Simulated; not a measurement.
# Sb2S2Ir2, LDA: a self-consistent calculation at fixed positions

Program: an electronic-structure code (development build), plane waves with its own PAW datasets. The cell is a known structure type with other elements put in, at an estimated volume. It was generated, and needn't be a real material.

## Input

Lengths are in Å, energies in eV and positions fractional. Keys for the starting density, mixing and convergence are left out.

```yaml
crystal:
  lattice:
    - [3.81537852, 0.0, 0.0]
    - [0.0, 3.81537852, 0.0]
    - [0.0, 0.0, 8.03455324]
  atoms:
    - { symbol: Sb, position: [0.0, 0.0, 0.0] }
    - { symbol: Sb, position: [0.5, 0.5, 0.0] }
    - { symbol: S, position: [0.5, 0.0, 0.6334] }
    - { symbol: S, position: [0.0, 0.5, 0.3666] }
    - { symbol: Ir, position: [0.5, 0.0, 0.2888], spin: 1, spin_axis: [0.0, 0.0, 1.0] }
    - { symbol: Ir, position: [0.0, 0.5, 0.7112], spin: 1, spin_axis: [0.0, 0.0, 1.0] }
kpoints:
  mp_grid: { grid: [5, 5, 3], shift: [0.0, 0.0, 0.5] }
magnetization:
  noncollinear: true
  spin_orbit: false
scf:
  occupations: { method: fermi_dirac, width: 0.1398 }
hamiltonian:
  pseudopotentials: { kind: paw }
  xc: lda
basis:
  ecutwfc: 420
```

## Result

- Free energy: -37732.5024 eV per cell, -6288.7504 eV per atom (its zero depends on the PAW datasets)
- Energy extrapolated to zero smearing: -37732.3767 eV per cell
- Valence electrons: 76
- k-points at the start of the run: 12
- Spin: spinor wavefunctions, with every site's spin moment under 0.01 μB

Electrons near each atom are the smooth valence density's integral over a sphere (radii in Å: Sb 1.40, S 1.32, Ir 1.40). The spheres may overlap, only waves up to 11 Å⁻¹ are summed, and the values aren't ionic charges.

| Atom | Electrons |
|---|---|
| Sb 1 | 13.39 |
| Sb 2 | 13.39 |
| S 3 | 5.03 |
| S 4 | 5.03 |
| Ir 5 | 15.66 |
| Ir 6 | 15.66 |

Long-wave Fourier components of the smooth valence density, as its integral over the cell times exp(-iG·r), in electrons:

| h k l | d, Å | Re | Im |
|---|---|---|---|
| 0 0 1 | 8.035 | 12.6 | 0.00 |
| 0 0 2 | 4.017 | -1.18 | 0.00 |
| 0 1 1 | 3.446 | 0.00 | -17.2 |
| 0 1 -1 | 3.446 | 0.00 | 17.2 |
| 1 0 1 | 3.446 | 0.00 | 17.2 |
| 1 0 -1 | 3.446 | 0.00 | -17.2 |
| 0 1 2 | 2.767 | 0.00 | 4.14 |
| 0 1 -2 | 2.767 | 0.00 | -4.14 |
| 1 0 2 | 2.767 | 0.00 | -4.14 |
| 1 0 -2 | 2.767 | 0.00 | 4.14 |
| 1 1 0 | 2.698 | -5.64 | 0.00 |
| 1 -1 0 | 2.698 | -5.64 | 0.00 |
| 0 0 3 | 2.678 | 31.0 | 0.00 |
| 1 1 1 | 2.558 | 21.7 | 0.00 |

This state isn't known to be the ground state.
